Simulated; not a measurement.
# Yb4Au6GeSn3, PBE: a self-consistent calculation at fixed positions

Program: an electronic-structure code (development build), plane waves with its own PAW datasets. The cell is a crystal's, with a point defect. It was generated, and needn't be a real material.

## Input

Lengths are in Å, energies in eV and positions fractional. Keys for the starting density, mixing and convergence are left out.

```yaml
crystal:
  lattice:
    - [4.690193, 0.003051, 0.026137]
    - [-2.342454, 4.200035, 0.034682]
    - [-2.258528, 1.579757, 16.533263]
  atoms:
    - { symbol: Yb, position: [0.413049, 0.569268, 0.268202] }
    - { symbol: Yb, position: [0.565433, 0.409534, 0.731556] }
    - { symbol: Yb, position: [0.507922, 0.489821, 0.502618] }
    - { symbol: Yb, position: [0.024785, 0.014709, 0.999901] }
    - { symbol: Au, position: [0.067577, 0.939145, 0.194404] }
    - { symbol: Au, position: [0.941026, 0.071252, 0.808173] }
    - { symbol: Au, position: [0.188195, 0.789378, 0.607508] }
    - { symbol: Au, position: [0.814253, 0.209111, 0.391381] }
    - { symbol: Au, position: [0.352803, 0.647679, 0.065838] }
    - { symbol: Au, position: [0.645092, 0.367175, 0.931073] }
    - { symbol: Ge, position: [0.113871, 0.868839, 0.376707] }
    - { symbol: Sn, position: [0.878486, 0.13292, 0.620996] }
    - { symbol: Sn, position: [0.288147, 0.715554, 0.868159] }
    - { symbol: Sn, position: [0.715788, 0.291717, 0.125726] }
kpoints:
  mp_grid: { grid: [5, 4, 1], shift: [0.0, 0.5, 0.0] }
magnetization:
  spin_polarized: false
scf:
  occupations: { method: fermi_dirac }
  lower_state_search: "off"
hamiltonian:
  pseudopotentials: { kind: paw }
  xc: pbe
basis:
  ecutwfc: 420
```

## Result

- Free energy: -156452.8469 eV per cell, -11175.2033 eV per atom (its zero depends on the PAW datasets)
- Energy extrapolated to zero smearing: -156452.6083 eV per cell
- Valence electrons: 266
- k-points at the start of the run: 10
- Spin: not polarised

Electrons near each atom are the smooth valence density's integral over a sphere (radii in Å: Yb 1.40, Au 1.40, Ge 1.40, Sn 1.40). The spheres may overlap, only waves up to 11 Å⁻¹ are summed, and the values aren't ionic charges.

| Atom | Electrons |
|---|---|
| Yb 1 | 21.97 |
| Yb 2 | 22.01 |
| Yb 3 | 21.94 |
| Yb 4 | 22.11 |
| Au 5 | 17.86 |
| Au 6 | 17.89 |
| Au 7 | 17.89 |
| Au 8 | 17.80 |
| Au 9 | 17.89 |
| Au 10 | 17.88 |
| Ge 11 | 12.78 |
| Sn 12 | 12.35 |
| Sn 13 | 12.23 |
| Sn 14 | 12.21 |

Long-wave Fourier components of the smooth valence density, as its integral over the cell times exp(-iG·r), in electrons:

| h k l | d, Å | Re | Im |
|---|---|---|---|
| 0 0 1 | 16.527 | 11.8 | 0.68 |
| 0 0 2 | 8.263 | 5.09 | 0.46 |
| 0 0 3 | 5.509 | 8.41 | 1.07 |
| 0 1 0 | 4.178 | -8.35 | -4.47 |
| 0 1 1 | 4.157 | 32.5 | -1.06 |
| 0 0 4 | 4.132 | 4.97 | -3.85 |
| 1 0 0 | 4.090 | -2.32 | -5.51 |
| 1 -1 -1 | 4.080 | -8.75 | 1.24 |
| 1 -1 0 | 4.038 | 31.2 | -4.55 |
| 1 0 -1 | 4.029 | 27.9 | -0.66 |
| 0 1 -1 | 3.952 | -2.35 | 0.09 |
| 1 0 1 | 3.914 | -4.32 | -6.09 |
| 0 1 2 | 3.899 | 14.5 | 0.78 |
| 1 -1 -2 | 3.889 | -1.22 | -4.43 |

This state isn't known to be the ground state.
